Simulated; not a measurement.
# CB2TbNi2, a composed functional: a self-consistent calculation at fixed positions

Program: an electronic-structure code (development build), plane waves with its own PAW datasets. The cell is strained, with displaced atoms. It was generated, and needn't be a real material.

## Input

Lengths are in Å, energies in eV and positions fractional. Keys for the starting density, mixing and convergence are left out.

```yaml
crystal:
  lattice:
    - [0.038623, 3.624639, 0.014469]
    - [3.619766, 0.038623, 0.074718]
    - [1.719164, 1.810323, -5.437616]
  atoms:
    - { symbol: C, position: [0.013062, 2.0e-06, 0.982306] }
    - { symbol: B, position: [0.159707, 0.18853, 0.684591] }
    - { symbol: B, position: [0.892521, 0.865753, 0.285333] }
    - { symbol: Tb, position: [0.459008, 0.507, 0.007848] }
    - { symbol: Ni, position: [0.739035, 0.262652, 0.518069] }
    - { symbol: Ni, position: [0.243229, 0.726977, 0.506117] }
kpoints:
  mp_grid: { grid: [5, 5, 4], shift: [0.0, 0.0, 0.0] }
magnetization:
  spin_polarized: false
scf:
  occupations: { method: gaussian, width: 0.2712 }
  lower_state_search: "off"
hamiltonian:
  pseudopotentials: { kind: paw }
  xc: { exchange: pbe, correlation: lda }
basis:
  ecutwfc: 420
```

## Result

- Free energy: -22331.7185 eV per cell, -3721.9531 eV per atom (its zero depends on the PAW datasets)
- Energy extrapolated to zero smearing: -22331.4109 eV per cell
- Valence electrons: 65
- k-points at the start of the run: 51
- Spin: not polarised

Electrons near each atom are the smooth valence density's integral over a sphere (radii in Å: C 1.06, B 1.15, Tb 1.40, Ni 1.38). The spheres may overlap, only waves up to 11 Å⁻¹ are summed, and the values aren't ionic charges.

| Atom | Electrons |
|---|---|
| C 1 | 3.96 |
| B 2 | 3.23 |
| B 3 | 2.96 |
| Tb 4 | 16.94 |
| Ni 5 | 18.05 |
| Ni 6 | 18.09 |

Long-wave Fourier components of the smooth valence density, as its integral over the cell times exp(-iG·r), in electrons:

| h k l | d, Å | Re | Im |
|---|---|---|---|
| 0 0 1 | 5.479 | -14.8 | 1.95 |
| 0 1 0 | 3.477 | -11.6 | 0.14 |
| 1 0 0 | 3.448 | -7.83 | -3.93 |
| 1 0 1 | 3.433 | -8.85 | -2.68 |
| 0 1 1 | 3.394 | -3.52 | 1.16 |
| 0 0 2 | 2.739 | 36.8 | -4.89 |
| 0 1 -1 | 2.624 | -8.54 | 0.51 |
| 1 1 1 | 2.587 | -10.7 | 0.88 |
| 1 0 -1 | 2.582 | -8.42 | -2.83 |
| 1 0 2 | 2.563 | -8.58 | -1.52 |
| 1 -1 0 | 2.534 | -11.1 | 2.27 |
| 0 1 2 | 2.519 | -14.5 | 2.41 |
| 1 1 0 | 2.371 | 34.1 | 4.12 |
| 1 -1 1 | 2.320 | 33.2 | 1.05 |

This state isn't known to be the ground state.
